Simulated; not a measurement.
# Cu2Bi2Ba2, LDA: a self-consistent calculation at fixed positions

Program: an electronic-structure code (development build), plane waves with its own PAW datasets. The cell is strained, with displaced atoms. It was generated, and needn't be a real material.

## Input

Lengths are in Å, energies in eV and positions fractional. Keys for the starting density, mixing and convergence are left out.

```yaml
crystal:
  lattice:
    - [4.883504, -0.052521, 0.021622]
    - [-2.487237, 4.177681, -0.029083]
    - [0.04318, -0.042136, 9.628768]
  atoms:
    - { symbol: Cu, position: [0.304764, 0.667862, 0.729066] }
    - { symbol: Cu, position: [0.535163, 0.223225, 0.234405] }
    - { symbol: Bi, position: [0.193955, 0.572076, 0.223326] }
    - { symbol: Bi, position: [0.610577, 0.388009, 0.770807] }
    - { symbol: Ba, position: [0.968088, 0.019667, 0.972341] }
    - { symbol: Ba, position: [0.022821, 0.065086, 0.516756] }
kpoints:
  mp_grid: { grid: [4, 4, 2], shift: [0.5, 0.5, 0.5] }
magnetization:
  spin_polarized: false
scf:
  occupations: { method: gaussian, width: 0.0807 }
  lower_state_search: "off"
hamiltonian:
  pseudopotentials: { kind: paw }
  xc: lda
basis:
  ecutwfc: 420
```

## Result

- Free energy: -48844.4665 eV per cell, -8140.7444 eV per atom (its zero depends on the PAW datasets)
- Energy extrapolated to zero smearing: -48844.4653 eV per cell
- Valence electrons: 88
- k-points at the start of the run: 16
- Spin: not polarised

Electrons near each atom are the smooth valence density's integral over a sphere (radii in Å: Cu 1.40, Bi 1.40, Ba 1.40). The spheres may overlap, only waves up to 11 Å⁻¹ are summed, and the values aren't ionic charges.

| Atom | Electrons |
|---|---|
| Cu 1 | 18.39 |
| Cu 2 | 18.32 |
| Bi 3 | 12.94 |
| Bi 4 | 13.05 |
| Ba 5 | 7.40 |
| Ba 6 | 7.33 |

Long-wave Fourier components of the smooth valence density, as the integral over the cell of the density times exp(-iG·r), in electrons:

| h k l | d, Å | Re | Im |
|---|---|---|---|
| 0 0 1 | 9.628 | 3.50 | 2.39 |
| 0 0 2 | 4.814 | -43.1 | -7.73 |
| 1 -1 0 | 4.249 | -12.3 | -2.70 |
| 1 0 0 | 4.169 | -15.3 | -14.7 |
| 0 1 0 | 4.151 | -12.6 | -6.94 |
| 1 -1 1 | 3.905 | -10.9 | 2.98 |
| 1 -1 -1 | 3.870 | 10.3 | -8.78 |
| 1 0 1 | 3.830 | 1.46 | 3.85 |
| 0 1 -1 | 3.824 | 17.7 | 5.74 |
| 1 0 -1 | 3.822 | -4.13 | 2.68 |
| 0 1 1 | 3.800 | -19.4 | -10.0 |
| 0 0 3 | 3.209 | -6.08 | 3.18 |
| 1 -1 2 | 3.205 | 30.5 | 13.8 |
| 1 -1 -2 | 3.167 | 22.0 | 0.78 |

This state isn't known to be the ground state.
